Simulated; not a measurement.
# F2Br6, a composed functional: a self-consistent calculation at fixed positions

Program: an electronic-structure code (development build), plane waves with its own PAW datasets. The cell is a known structure type with other elements put in, then strained and with its atoms displaced. It was generated, and needn't be a real material.

## Input

Lengths are in Å, energies in eV and positions fractional. Keys for the starting density, mixing and convergence are left out.

```yaml
crystal:
  lattice:
    - [3.905429, 6.971849, -0.113991]
    - [-3.90347, 6.970718, -0.177708]
    - [0.035267, -0.093215, 4.21612]
  atoms:
    - { symbol: F, position: [0.350767, 0.321974, 0.238034] }
    - { symbol: F, position: [0.665044, 0.691901, 0.782883] }
    - { symbol: Br, position: [0.38895, 0.905615, 0.282152] }
    - { symbol: Br, position: [0.086585, 0.268701, 0.777112] }
    - { symbol: Br, position: [0.696432, 0.392415, 0.27196] }
    - { symbol: Br, position: [0.638072, 0.069104, 0.739548] }
    - { symbol: Br, position: [0.928448, 0.711708, 0.250651] }
    - { symbol: Br, position: [0.282334, 0.644496, 0.757908] }
kpoints:
  mp_grid: { grid: [3, 3, 4], shift: [0.5, 0.5, 0.0] }
magnetization:
  spin_polarized: false
scf:
  occupations: { method: fermi_dirac, width: 0.0143 }
  lower_state_search: "off"
hamiltonian:
  pseudopotentials: { kind: paw }
  xc: { exchange: { rpbe: 0.23, b88: 0.77 }, correlation: pbe }
basis:
  ecutwfc: 420
```

## Result

- Free energy: -18371.6606 eV per cell, -2296.4576 eV per atom (its zero depends on the PAW datasets)
- Energy extrapolated to zero smearing: -18371.6540 eV per cell
- Valence electrons: 56
- k-points at the start of the run: 19
- Spin: not polarised

Electrons near each atom are the smooth valence density's integral over a sphere (radii in Å: F 0.96, Br 1.40). The spheres may overlap, only waves up to 11 Å⁻¹ are summed, and the values aren't ionic charges.

| Atom | Electrons |
|---|---|
| F 1 | 6.47 |
| F 2 | 6.47 |
| Br 3 | 5.62 |
| Br 4 | 5.66 |
| Br 5 | 5.65 |
| Br 6 | 5.63 |
| Br 7 | 5.64 |
| Br 8 | 5.66 |

Long-wave Fourier components of the smooth valence density, as its integral over the cell times exp(-iG·r), in electrons:

| h k l | d, Å | Re | Im |
|---|---|---|---|
| 1 1 0 | 6.966 | -7.63 | 0.10 |
| 1 0 0 | 6.814 | -8.50 | 0.37 |
| 0 1 0 | 6.809 | -5.47 | 1.80 |
| 0 0 1 | 4.213 | 0.93 | -0.02 |
| 2 1 0 | 3.993 | 2.63 | -1.12 |
| 1 2 0 | 3.990 | 0.84 | -0.58 |
| 1 -1 0 | 3.904 | 3.02 | 0.19 |
| 1 1 -1 | 3.676 | -6.28 | 0.27 |
| 0 1 -1 | 3.641 | 4.03 | -1.63 |
| 1 0 -1 | 3.594 | 4.90 | -1.20 |
| 1 0 1 | 3.573 | -3.96 | 1.19 |
| 1 1 1 | 3.538 | 3.75 | -0.77 |
| 0 1 1 | 3.527 | -6.51 | 2.10 |
| 2 2 0 | 3.483 | -8.39 | 0.52 |

This state isn't known to be the ground state.
